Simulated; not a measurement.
# Cu4S8Nd4, a composed functional: a self-consistent calculation at fixed positions

Program: an electronic-structure code (development build), plane waves with its own PAW datasets. The cell is a known structure type with other elements put in, at an estimated volume. It was generated, and needn't be a real material.

## Input

Lengths are in Å, energies in eV and positions fractional. Keys for the starting density, mixing and convergence are left out.

```yaml
crystal:
  lattice:
    - [6.474749, 0.0, 0.0]
    - [0.0, 7.11108, 0.0]
    - [-0.99129, 0.0, 6.710534]
  atoms:
    - { symbol: Cu, position: [0.41213, 0.15632, 0.43792] }
    - { symbol: Cu, position: [0.58787, 0.65632, 0.06208] }
    - { symbol: Cu, position: [0.58787, 0.84368, 0.56208] }
    - { symbol: Cu, position: [0.41213, 0.34368, 0.93792] }
    - { symbol: S, position: [0.41032, 0.6154, 0.7179] }
    - { symbol: S, position: [0.58968, 0.1154, 0.7821] }
    - { symbol: S, position: [0.58968, 0.3846, 0.2821] }
    - { symbol: S, position: [0.41032, 0.8846, 0.2179] }
    - { symbol: S, position: [0.078, 0.22796, 0.5] }
    - { symbol: S, position: [0.922, 0.72796, 0.0] }
    - { symbol: S, position: [0.922, 0.77204, 0.5] }
    - { symbol: S, position: [0.078, 0.27204, 0.0] }
    - { symbol: Nd, position: [0.80692, 0.05128, 0.19726] }
    - { symbol: Nd, position: [0.19308, 0.55128, 0.30274] }
    - { symbol: Nd, position: [0.19308, 0.94872, 0.80274] }
    - { symbol: Nd, position: [0.80692, 0.44872, 0.69726] }
kpoints:
  mp_grid: { grid: [3, 3, 3], shift: [0.5, 0.0, 0.5] }
magnetization:
  spin_polarized: false
scf:
  occupations: { method: fermi_dirac }
  lower_state_search: "off"
hamiltonian:
  pseudopotentials: { kind: paw }
  xc: { exchange: { slater: 0.38, b88: 0.62 }, correlation: lda }
basis:
  ecutwfc: 420
```

## Result

- Free energy: -63004.9463 eV per cell, -3937.8091 eV per atom (its zero depends on the PAW datasets)
- Energy extrapolated to zero smearing: -63003.6895 eV per cell
- Valence electrons: 180
- k-points at the start of the run: 10
- Spin: not polarised

Electrons near each atom are the smooth valence density's integral over a sphere (radii in Å: Cu 1.40, S 1.32, Nd 1.40). The spheres may overlap, only waves up to 11 Å⁻¹ are summed, and the values aren't ionic charges.

| Atom | Electrons |
|---|---|
| Cu 1 | 18.69 |
| Cu 2 | 18.69 |
| Cu 3 | 18.69 |
| Cu 4 | 18.69 |
| S 5 | 5.48 |
| S 6 | 5.48 |
| S 7 | 5.48 |
| S 8 | 5.48 |
| S 9 | 5.49 |
| S 10 | 5.49 |
| S 11 | 5.49 |
| S 12 | 5.49 |
| Nd 13 | 11.55 |
| Nd 14 | 11.55 |
| Nd 15 | 11.55 |
| Nd 16 | 11.55 |

Long-wave Fourier components of the smooth valence density, as its integral over the cell times exp(-iG·r), in electrons:

| h k l | d, Å | Re | Im |
|---|---|---|---|
| 1 0 0 | 6.405 | -43.6 | 0.00 |
| 0 1 1 | 4.880 | -22.2 | 0.00 |
| 0 1 -1 | 4.880 | -22.2 | 0.00 |
| 1 1 0 | 4.759 | -19.8 | 0.00 |
| 1 -1 0 | 4.759 | 19.8 | 0.00 |
| 1 1 -1 | 4.098 | 11.7 | 0.00 |
| 1 -1 -1 | 4.098 | 11.7 | 0.00 |
| 1 1 1 | 3.697 | 42.6 | 0.00 |
| 1 -1 1 | 3.697 | 42.6 | 0.00 |
| 0 2 0 | 3.555 | -10.3 | 0.00 |
| 0 0 2 | 3.355 | 20.9 | 0.00 |
| 2 0 0 | 3.203 | 17.4 | 0.00 |
| 1 0 -2 | 3.169 | -60.0 | 0.00 |
| 0 2 1 | 3.142 | -25.4 | 0.00 |

This state isn't known to be the ground state.
